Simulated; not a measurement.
# O8H2AgLi2, PBE: a self-consistent calculation at fixed positions

Program: an electronic-structure code (development build), plane waves with its own PAW datasets. The cell is a known structure type with other elements put in, then strained and with its atoms displaced. It was generated, and needn't be a real material.

## Input

Lengths are in Å, energies in eV and positions fractional. Keys for the starting density, mixing and convergence are left out.

```yaml
crystal:
  lattice:
    - [4.806996, 0.032198, 0.028449]
    - [2.192977, 4.936335, 0.015799]
    - [0.442866, 1.911324, 5.476584]
  atoms:
    - { symbol: O, position: [0.270732, 0.27014, 0.09348] }
    - { symbol: O, position: [0.724864, 0.733008, 0.906419] }
    - { symbol: H, position: [0.271321, 0.959968, 0.342125] }
    - { symbol: H, position: [0.721302, 0.039129, 0.661806] }
    - { symbol: Ag, position: [0.505626, 0.496553, 0.005042] }
    - { symbol: O, position: [0.851383, 0.211603, 0.353139] }
    - { symbol: O, position: [0.152148, 0.780441, 0.648311] }
    - { symbol: Li, position: [0.939728, 0.578066, 0.228176] }
    - { symbol: Li, position: [0.055291, 0.433816, 0.763213] }
    - { symbol: O, position: [0.243233, 0.750818, 0.179323] }
    - { symbol: O, position: [0.760847, 0.256682, 0.816966] }
    - { symbol: O, position: [0.666438, 0.783956, 0.445735] }
    - { symbol: O, position: [0.332853, 0.215838, 0.559522] }
kpoints:
  mp_grid: { grid: [4, 4, 4], shift: [0.5, 0.5, 0.0] }
magnetization:
  spin_polarized: false
scf:
  occupations: { method: fermi_dirac }
  lower_state_search: "off"
hamiltonian:
  pseudopotentials: { kind: paw }
  xc: pbe
basis:
  ecutwfc: 420
```

## Result

- Free energy: -12542.9679 eV per cell, -964.8437 eV per atom (its zero depends on the PAW datasets)
- Energy extrapolated to zero smearing: -12542.6635 eV per cell
- Valence electrons: 75
- k-points at the start of the run: 32
- Spin: not polarised

Electrons near each atom are the smooth valence density's integral over a sphere (radii in Å: O 0.95, H 0.66, Ag 1.40, Li 1.40). The spheres may overlap, only waves up to 11 Å⁻¹ are summed, and the values aren't ionic charges.

| Atom | Electrons |
|---|---|
| O 1 | 5.46 |
| O 2 | 5.47 |
| H 3 | 0.34 |
| H 4 | 0.34 |
| Ag 5 | 18.78 |
| O 6 | 5.23 |
| O 7 | 5.23 |
| Li 8 | 3.56 |
| Li 9 | 3.65 |
| O 10 | 5.40 |
| O 11 | 5.40 |
| O 12 | 5.19 |
| O 13 | 5.20 |

Long-wave Fourier components of the smooth valence density, as its integral over the cell times exp(-iG·r), in electrons:

| h k l | d, Å | Re | Im |
|---|---|---|---|
| 0 0 1 | 5.473 | 13.0 | -0.23 |
| 0 1 0 | 4.646 | -15.2 | -0.10 |
| 1 0 0 | 4.371 | -11.2 | 0.48 |
| 0 1 1 | 4.312 | -19.1 | -0.12 |
| 1 1 0 | 4.139 | 10.4 | -0.41 |
| 1 1 1 | 3.751 | 10.5 | -0.99 |
| 1 0 -1 | 3.525 | -8.58 | 0.02 |
| 1 0 1 | 3.316 | -16.6 | 0.74 |
| 0 1 -1 | 3.077 | -18.3 | -0.21 |
| 1 1 -1 | 2.982 | 13.5 | 0.24 |
| 0 1 2 | 2.795 | -7.08 | 0.88 |
| 0 0 2 | 2.736 | 9.34 | -1.21 |
| 1 -1 0 | 2.683 | 9.14 | -0.48 |
| 1 -1 -1 | 2.662 | 9.15 | -0.12 |

This state isn't known to be the ground state.
